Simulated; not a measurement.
# Ta2Zr2F12, r2SCAN: a self-consistent calculation at fixed positions

Program: an electronic-structure code (development build), plane waves with its own PAW datasets. The cell is a known structure type with other elements put in, then strained and with its atoms displaced. It was generated, and needn't be a real material.

## Input

Lengths are in Å, energies in eV and positions fractional. Keys for the starting density, mixing and convergence are left out.

```yaml
crystal:
  lattice:
    - [6.481958, 0.003196, -0.001822]
    - [0.002538, 5.146785, -0.001128]
    - [-2.816226, -0.002758, 6.254383]
  atoms:
    - { symbol: Ta, position: [0.737805, 0.016309, 0.274153] }
    - { symbol: Ta, position: [0.269187, 0.967385, 0.77263] }
    - { symbol: Zr, position: [0.745925, 0.500315, 0.772767] }
    - { symbol: Zr, position: [0.27018, 0.544642, 0.244867] }
    - { symbol: F, position: [0.645252, 0.19671, 0.951156] }
    - { symbol: F, position: [0.813193, 0.217979, 0.563753] }
    - { symbol: F, position: [0.310248, 0.807918, 0.075424] }
    - { symbol: F, position: [0.163912, 0.781368, 0.40024] }
    - { symbol: F, position: [0.904767, 0.661748, 0.011454] }
    - { symbol: F, position: [0.624194, 0.685158, 0.488777] }
    - { symbol: F, position: [0.061643, 0.373146, 0.913541] }
    - { symbol: F, position: [0.399274, 0.285942, 0.487485] }
    - { symbol: F, position: [0.52349, 0.65288, 0.825258] }
    - { symbol: F, position: [0.015896, 0.684163, 0.711528] }
    - { symbol: F, position: [0.488349, 0.361041, 0.127917] }
    - { symbol: F, position: [0.035736, 0.352325, 0.342331] }
kpoints:
  mp_grid: { grid: [3, 4, 3], shift: [0.5, 0.5, 0.5] }
magnetization:
  spin_polarized: false
scf:
  occupations: { method: fermi_dirac }
  lower_state_search: "off"
hamiltonian:
  pseudopotentials: { kind: paw }
  xc: r2scan
basis:
  ecutwfc: 500
```

## Result

- Free energy: -38001.7428 eV per cell, -2375.1089 eV per atom (its zero depends on the PAW datasets)
- Energy extrapolated to zero smearing: -38001.5936 eV per cell
- Valence electrons: 134
- k-points at the start of the run: 18
- Spin: not polarised

Electrons near each atom are the smooth valence density's integral over a sphere (radii in Å: Ta 1.40, Zr 1.40, F 0.96). The spheres may overlap, only waves up to 11 Å⁻¹ are summed, and the values aren't ionic charges.

| Atom | Electrons |
|---|---|
| Ta 1 | 10.81 |
| Ta 2 | 10.89 |
| Zr 3 | 11.29 |
| Zr 4 | 10.52 |
| F 5 | 6.76 |
| F 6 | 6.76 |
| F 7 | 6.86 |
| F 8 | 6.79 |
| F 9 | 6.95 |
| F 10 | 6.79 |
| F 11 | 6.83 |
| F 12 | 6.77 |
| F 13 | 6.88 |
| F 14 | 6.79 |
| F 15 | 6.76 |
| F 16 | 6.73 |

Long-wave Fourier components of the smooth valence density, as its integral over the cell times exp(-iG·r), in electrons:

| h k l | d, Å | Re | Im |
|---|---|---|---|
| 0 0 1 | 6.254 | 3.66 | 1.54 |
| 1 0 0 | 5.910 | -2.44 | -0.04 |
| 1 0 -1 | 5.593 | 4.99 | -4.36 |
| 0 1 0 | 5.147 | -17.2 | 4.77 |
| 0 1 -1 | 3.975 | 0.85 | 5.20 |
| 0 1 1 | 3.973 | -9.69 | 0.68 |
| 1 1 0 | 3.883 | 7.44 | 2.53 |
| 1 -1 0 | 3.880 | -15.3 | -4.13 |
| 1 1 -1 | 3.789 | -30.6 | 4.05 |
| 1 -1 -1 | 3.785 | -33.5 | -6.67 |
| 1 0 1 | 3.617 | -10.5 | 1.39 |
| 1 0 -2 | 3.401 | -5.99 | -0.60 |
| 2 0 -1 | 3.234 | 4.18 | -2.55 |
| 0 0 2 | 3.127 | -2.91 | 12.7 |

This state isn't known to be the ground state.
